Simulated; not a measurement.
# CdBiAuGa2Ge2Ir2, a composed functional: a self-consistent calculation at fixed positions

Program: an electronic-structure code (development build), plane waves with its own PAW datasets. The cell is a stack of two films. It was generated, and needn't be a real material.

## Input

Lengths are in Å, energies in eV and positions fractional. Keys for the starting density, mixing and convergence are left out.

```yaml
crystal:
  lattice:
    - [4.416971, -0.033752, 0.010499]
    - [-2.237715, 3.862668, -0.012124]
    - [0.027108, -0.020494, 11.313224]
  atoms:
    - { symbol: Cd, position: [0.017947, 0.96487, 0.261492] }
    - { symbol: Bi, position: [0.690682, 0.308915, 0.084424] }
    - { symbol: Au, position: [0.373401, 0.642267, 0.170565] }
    - { symbol: Ga, position: [0.70764, 0.103251, 0.450137] }
    - { symbol: Ga, position: [0.354461, 0.433356, 0.736536] }
    - { symbol: Ge, position: [0.343401, 0.408234, 0.518217] }
    - { symbol: Ge, position: [0.02507, 0.762446, 0.818771] }
    - { symbol: Ir, position: [0.009939, 0.772956, 0.604942] }
    - { symbol: Ir, position: [0.685211, 0.079643, 0.878939] }
kpoints:
  mp_grid: { grid: [5, 5, 2], shift: [0.0, 0.5, 0.0] }
magnetization:
  spin_polarized: false
scf:
  occupations: { method: fermi_dirac }
  lower_state_search: "off"
hamiltonian:
  pseudopotentials: { kind: paw }
  xc: { exchange: { rpw86: 0.56, rpbe: 0.44 }, correlation: lyp }
basis:
  ecutwfc: 420
```

## Result

- Free energy: -74076.2452 eV per cell, -8230.6939 eV per atom (its zero depends on the PAW datasets)
- Energy extrapolated to zero smearing: -74076.1588 eV per cell
- Valence electrons: 142
- k-points at the start of the run: 26
- Spin: not polarised

Electrons near each atom are the smooth valence density's integral over a sphere (radii in Å: Cd 1.40, Bi 1.40, Au 1.40, Ga 1.40, Ge 1.40, Ir 1.40). The spheres may overlap, only waves up to 11 Å⁻¹ are summed, and the values aren't ionic charges.

| Atom | Electrons |
|---|---|
| Cd 1 | 18.81 |
| Bi 2 | 13.05 |
| Au 3 | 18.04 |
| Ga 4 | 11.93 |
| Ga 5 | 12.00 |
| Ge 6 | 13.04 |
| Ge 7 | 13.17 |
| Ir 8 | 15.88 |
| Ir 9 | 15.97 |

Long-wave Fourier components of the smooth valence density, as its integral over the cell times exp(-iG·r), in electrons:

| h k l | d, Å | Re | Im |
|---|---|---|---|
| 0 0 1 | 11.313 | -2.27 | 1.23 |
| 0 0 2 | 5.657 | -14.0 | -10.0 |
| 1 -1 0 | 3.855 | 7.10 | 2.15 |
| 0 1 0 | 3.845 | 5.69 | 5.93 |
| 1 0 0 | 3.805 | 5.06 | -1.22 |
| 0 0 3 | 3.771 | -37.7 | 9.23 |
| 1 -1 1 | 3.656 | -6.37 | -2.61 |
| 0 1 -1 | 3.645 | 2.45 | 9.36 |
| 1 -1 -1 | 3.643 | -30.8 | 4.48 |
| 0 1 1 | 3.637 | -1.42 | -8.83 |
| 1 0 1 | 3.609 | -7.19 | 13.8 |
| 1 0 -1 | 3.604 | -8.47 | 8.27 |
| 1 -1 2 | 3.195 | -25.1 | -5.65 |
| 0 1 -2 | 3.185 | -14.1 | -49.5 |

This state isn't known to be the ground state.
